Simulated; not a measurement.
# NiW2H, PBE: a self-consistent calculation at fixed positions

Program: an electronic-structure code (development build), plane waves with its own PAW datasets. The cell is a known structure type with other elements put in, at an estimated volume. It was generated, and needn't be a real material.

## Input

Lengths are in Å, energies in eV and positions fractional. Keys for the starting density, mixing and convergence are left out.

```yaml
crystal:
  lattice:
    - [3.336236, 0.0, 0.0]
    - [-1.668118, 2.889267, 0.0]
    - [-1.668118, 0.963085, 5.129366]
  atoms:
    - { symbol: Ni, position: [0.0, 0.0, 0.0] }
    - { symbol: W, position: [0.4051, 0.5949, 0.2153] }
    - { symbol: W, position: [0.5949, 0.4051, 0.7847] }
    - { symbol: H, position: [0.5, 0.5, 0.5] }
kpoints:
  mp_grid: { grid: [6, 6, 4], shift: [0.5, 0.5, 0.5] }
magnetization:
  spin_polarized: false
scf:
  occupations: { method: fermi_dirac }
  lower_state_search: "off"
hamiltonian:
  pseudopotentials: { kind: paw }
  xc: pbe
basis:
  ecutwfc: 420
```

## Result

- Free energy: -26618.1322 eV per cell, -6654.5330 eV per atom (its zero depends on the PAW datasets)
- Energy extrapolated to zero smearing: -26618.0784 eV per cell
- Valence electrons: 47
- k-points at the start of the run: 42
- Spin: not polarised

Electrons near each atom are the smooth valence density's integral over a sphere (radii in Å: Ni 1.38, W 1.40, H 0.66). The spheres may overlap, only waves up to 11 Å⁻¹ are summed, and the values aren't ionic charges.

| Atom | Electrons |
|---|---|
| Ni 1 | 19.73 |
| W 2 | 13.02 |
| W 3 | 13.02 |
| H 4 | 1.13 |

Long-wave Fourier components of the smooth valence density, as its integral over the cell times exp(-iG·r), in electrons:

| h k l | d, Å | Re | Im |
|---|---|---|---|
| 0 0 1 | 5.129 | 20.1 | 0.00 |
| 0 1 0 | 2.840 | 1.23 | 0.00 |
| 1 0 0 | 2.840 | 1.23 | 0.00 |
| 1 -1 -1 | 2.840 | 1.22 | 0.00 |
| 0 1 1 | 2.705 | 18.2 | 0.00 |
| 1 0 -1 | 2.705 | 18.2 | 0.00 |
| 1 -1 0 | 2.705 | 18.2 | 0.00 |
| 0 0 2 | 2.565 | 2.50 | 0.00 |
| 0 1 -1 | 2.310 | 4.77 | 0.00 |
| 1 0 1 | 2.310 | 4.77 | 0.00 |
| 1 -1 -2 | 2.310 | 4.77 | 0.00 |
| 0 1 2 | 2.107 | 18.8 | 0.00 |
| 1 0 -2 | 2.107 | 18.8 | 0.00 |
| 1 -1 1 | 2.107 | 18.8 | 0.00 |

This state isn't known to be the ground state.
